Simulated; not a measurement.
# NaBiCs2Cl6, a composed functional: a self-consistent calculation at fixed positions

Program: an electronic-structure code (development build), plane waves with its own PAW datasets. The cell matches entry 4002957 of the Crystallography Open Database, at 1.010 times its volume per atom.

## Input

Lengths are in Å, energies in eV and positions fractional. Keys for the starting density, mixing and convergence are left out.

```yaml
crystal:
  lattice:
    - [0.0, 5.439468, 5.439468]
    - [5.439468, 0.0, 5.439468]
    - [5.439468, 5.439468, 0.0]
  atoms:
    - { symbol: Na, position: [0.0, 0.0, 0.0] }
    - { symbol: Bi, position: [0.5, 0.5, 0.5] }
    - { symbol: Cs, position: [0.25, 0.25, 0.25] }
    - { symbol: Cs, position: [0.75, 0.75, 0.75] }
    - { symbol: Cl, position: [0.7477, 0.2523, 0.2523] }
    - { symbol: Cl, position: [0.2523, 0.7477, 0.2523] }
    - { symbol: Cl, position: [0.2523, 0.7477, 0.7477] }
    - { symbol: Cl, position: [0.7477, 0.2523, 0.7477] }
    - { symbol: Cl, position: [0.2523, 0.2523, 0.7477] }
    - { symbol: Cl, position: [0.7477, 0.7477, 0.2523] }
kpoints:
  mp_grid: { grid: [2, 2, 2], shift: [0, 0, 0] }
magnetization:
  spin_polarized: false
scf:
  occupations: { method: gaussian, width: 0.1824 }
hamiltonian:
  pseudopotentials: { kind: paw }
  xc: { exchange: pbe, correlation: pbe, exx: { coeff: 0.235 } }
basis:
  ecutwfc: 420
```

## Result

The hybrid ran on the mesh above. Its free energy and density were then corrected to a 3×3×3 mesh, by adding the change that a PBE run showed between the two meshes.

- Free energy: -31731.2538 eV per cell, -3173.1254 eV per atom (its zero depends on the PAW datasets)
- Valence electrons: 84
- k-points at the start of the run: 3
- Spin: not polarised

Electrons near each atom are the smooth valence density's integral over a sphere (radii in Å: Na 1.40, Bi 1.40, Cs 1.40, Cl 1.28). The spheres may overlap, only waves up to 11 Å⁻¹ are summed, and the values aren't ionic charges.

| Atom | Electrons |
|---|---|
| Na 1 | 8.28 |
| Bi 2 | 12.53 |
| Cs 3 | 6.68 |
| Cs 4 | 6.68 |
| Cl 5 | 6.23 |
| Cl 6 | 6.23 |
| Cl 7 | 6.23 |
| Cl 8 | 6.23 |
| Cl 9 | 6.23 |
| Cl 10 | 6.23 |

Long-wave Fourier components of the smooth valence density, as its integral over the cell times exp(-iG·r), in electrons:

| h k l | d, Å | Re | Im |
|---|---|---|---|
| 0 0 1 | 6.281 | -4.79 | 0.00 |
| 0 1 0 | 6.281 | -4.79 | 0.00 |
| 1 0 0 | 6.281 | -4.79 | 0.00 |
| 1 1 1 | 6.281 | -4.79 | 0.00 |
| 0 1 1 | 5.439 | 18.9 | 0.00 |
| 1 0 1 | 5.439 | 18.9 | 0.00 |
| 1 1 0 | 5.439 | 18.9 | 0.00 |
| 1 2 1 | 3.846 | 16.3 | 0.00 |
| 2 1 1 | 3.846 | 16.3 | 0.00 |
| 0 1 -1 | 3.846 | 16.3 | 0.00 |
| 1 0 -1 | 3.846 | 16.3 | 0.00 |
| 1 1 2 | 3.846 | 16.3 | 0.00 |
| 1 -1 0 | 3.846 | 16.3 | 0.00 |
| 0 1 2 | 3.280 | -1.51 | 0.00 |

This state isn't known to be the ground state.
